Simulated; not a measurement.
# Ba2CuTaO6, r2SCAN: a self-consistent calculation at fixed positions

Program: an electronic-structure code (development build), plane waves with its own PAW datasets. The cell is a known structure type with other elements put in, then strained and with its atoms displaced. It was generated, and needn't be a real material.

## Input

Lengths are in Å, energies in eV and positions fractional. Keys for the starting density, mixing and convergence are left out.

```yaml
crystal:
  lattice:
    - [-0.040136, 5.805783, -0.04484]
    - [5.567222, -0.040136, -0.119769]
    - [2.856491, 2.917622, -4.374267]
  atoms:
    - { symbol: Ba, position: [0.734371, 0.235529, 0.503283] }
    - { symbol: Ba, position: [0.248096, 0.763915, 0.506522] }
    - { symbol: Cu, position: [0.999661, 0.99903, 0.998297] }
    - { symbol: Ta, position: [0.498471, 0.495478, 0.020164] }
    - { symbol: O, position: [0.246102, 0.285004, 0.991529] }
    - { symbol: O, position: [0.276671, 0.758912, 0.996898] }
    - { symbol: O, position: [0.751931, 0.710566, 0.01572] }
    - { symbol: O, position: [0.714136, 0.27047, 0.003395] }
    - { symbol: O, position: [0.259262, 0.273233, 0.464413] }
    - { symbol: O, position: [0.720644, 0.741486, 0.544555] }
kpoints:
  mp_grid: { grid: [4, 4, 4], shift: [0.5, 0.5, 0.5] }
magnetization:
  spin_polarized: false
scf:
  occupations: { method: fermi_dirac }
  lower_state_search: "off"
hamiltonian:
  pseudopotentials: { kind: paw }
  xc: r2scan
basis:
  ecutwfc: 500
```

## Result

- Free energy: -31924.6001 eV per cell, -3192.4600 eV per atom (its zero depends on the PAW datasets)
- Energy extrapolated to zero smearing: -31924.5227 eV per cell
- Valence electrons: 88
- k-points at the start of the run: 32
- Spin: not polarised

Electrons near each atom are the smooth valence density's integral over a sphere (radii in Å: Ba 1.40, Cu 1.40, Ta 1.40, O 0.95). The spheres may overlap, only waves up to 11 Å⁻¹ are summed, and the values aren't ionic charges.

| Atom | Electrons |
|---|---|
| Ba 1 | 7.38 |
| Ba 2 | 7.37 |
| Cu 3 | 18.29 |
| Ta 4 | 12.61 |
| O 5 | 5.68 |
| O 6 | 5.71 |
| O 7 | 5.78 |
| O 8 | 5.82 |
| O 9 | 5.75 |
| O 10 | 5.66 |

Long-wave Fourier components of the smooth valence density, as its integral over the cell times exp(-iG·r), in electrons:

| h k l | d, Å | Re | Im |
|---|---|---|---|
| 1 0 1 | 4.844 | 5.71 | 1.17 |
| 1 0 0 | 4.771 | 3.52 | -0.23 |
| 0 1 1 | 4.762 | 2.13 | 1.43 |
| 0 1 0 | 4.578 | 4.47 | -0.10 |
| 0 0 1 | 4.289 | 24.6 | -0.56 |
| 1 -1 0 | 4.046 | 24.3 | -0.97 |
| 1 1 1 | 3.987 | 24.3 | -1.46 |
| 1 1 2 | 2.984 | 18.5 | -1.01 |
| 1 -1 -1 | 2.973 | 18.9 | -1.10 |
| 1 -1 1 | 2.914 | 17.9 | -2.70 |
| 2 0 1 | 2.902 | 18.5 | 0.52 |
| 1 1 0 | 2.861 | 17.8 | -0.17 |
| 0 2 1 | 2.781 | 17.8 | 0.26 |
| 0 1 2 | 2.589 | 10.6 | 1.30 |

This state isn't known to be the ground state.
